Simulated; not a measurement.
# Co4U2, a composed functional: a self-consistent calculation at fixed positions

Program: an electronic-structure code (development build), plane waves with its own PAW datasets. The cell matches entry 1525004 of the Crystallography Open Database, at 1.019 times its volume per atom.

## Input

Lengths are in Å, energies in eV and positions fractional. Keys for the starting density, mixing and convergence are left out.

```yaml
crystal:
  lattice:
    - [0.0, 3.5106573, 3.5106573]
    - [3.5106573, 0.0, 3.5106573]
    - [3.5106573, 3.5106573, 0.0]
  atoms:
    - { symbol: Co, position: [0.625, 0.625, 0.625], spin: 3.0 }
    - { symbol: Co, position: [0.125, 0.625, 0.625], spin: 3.0 }
    - { symbol: Co, position: [0.625, 0.625, 0.125], spin: 3.0 }
    - { symbol: Co, position: [0.625, 0.125, 0.625], spin: 3.0 }
    - { symbol: U, position: [0.0, 0.0, 0.0], spin: 2.0 }
    - { symbol: U, position: [0.25, 0.25, 0.25], spin: 2.0 }
kpoints:
  mp_grid: { grid: [5, 5, 5], shift: [0, 0, 0] }
magnetization:
  spin_polarized: true
scf:
  occupations: { method: cold, width: 0.037 }
hamiltonian:
  pseudopotentials: { kind: paw }
  xc:
    exchange: pbe
    correlation: pbe
    exx: { coeff: 0.138, omega: 0.144 }
basis:
  ecutwfc: 420
```

## Result

- Free energy: -48679.7501 eV per cell, -8113.2917 eV per atom (its zero depends on the PAW datasets)
- Energy extrapolated to zero smearing: -48679.7503 eV per cell
- Valence electrons: 96
- k-points at the start of the run: 10
- Spin: collinear
- Total spin moment of the cell: about -1.3 μB

Electrons near each atom are the smooth valence density's integral over a sphere (radii in Å: Co 1.39, U 1.40). The spheres may overlap, only waves up to 11 Å⁻¹ are summed, and the values aren't ionic charges. The spin moments are the program's own, from other spheres that don't overlap.

| Atom | Electrons | Spin moment, μB |
|---|---|---|
| Co 1 | 17.12 | 1.08 |
| Co 2 | 17.12 | 1.08 |
| Co 3 | 17.12 | 1.04 |
| Co 4 | 17.12 | 1.08 |
| U 5 | 11.03 | -2.08 |
| U 6 | 11.03 | -2.08 |

Long-wave Fourier components of the smooth valence density, as the integral over the cell of the density times exp(-iG·r), in electrons:

| h k l | d, Å | Re | Im |
|---|---|---|---|
| 0 1 0 | 4.054 | -12.1 | 12.1 |
| 1 0 0 | 4.054 | -12.1 | 12.1 |
| 0 0 1 | 4.054 | -12.1 | 12.1 |
| 1 1 1 | 4.054 | -12.1 | -12.1 |
| 1 -1 0 | 2.482 | 7.30 | 0.00 |
| 0 1 -1 | 2.482 | 7.29 | 0.00 |
| 1 0 -1 | 2.482 | 7.29 | 0.00 |
| 1 2 1 | 2.482 | 7.30 | 0.00 |
| 2 1 1 | 2.482 | 7.30 | 0.00 |
| 1 1 2 | 2.482 | 7.29 | 0.00 |
| 1 -1 1 | 2.117 | 16.5 | -16.5 |
| 1 -1 -1 | 2.117 | 16.5 | 16.5 |
| 0 2 1 | 2.117 | 16.5 | 16.5 |
| 1 1 -1 | 2.117 | 16.5 | -16.5 |

This state isn't known to be the ground state. An open f shell has many self-consistent states, and a run often ends in a higher one.
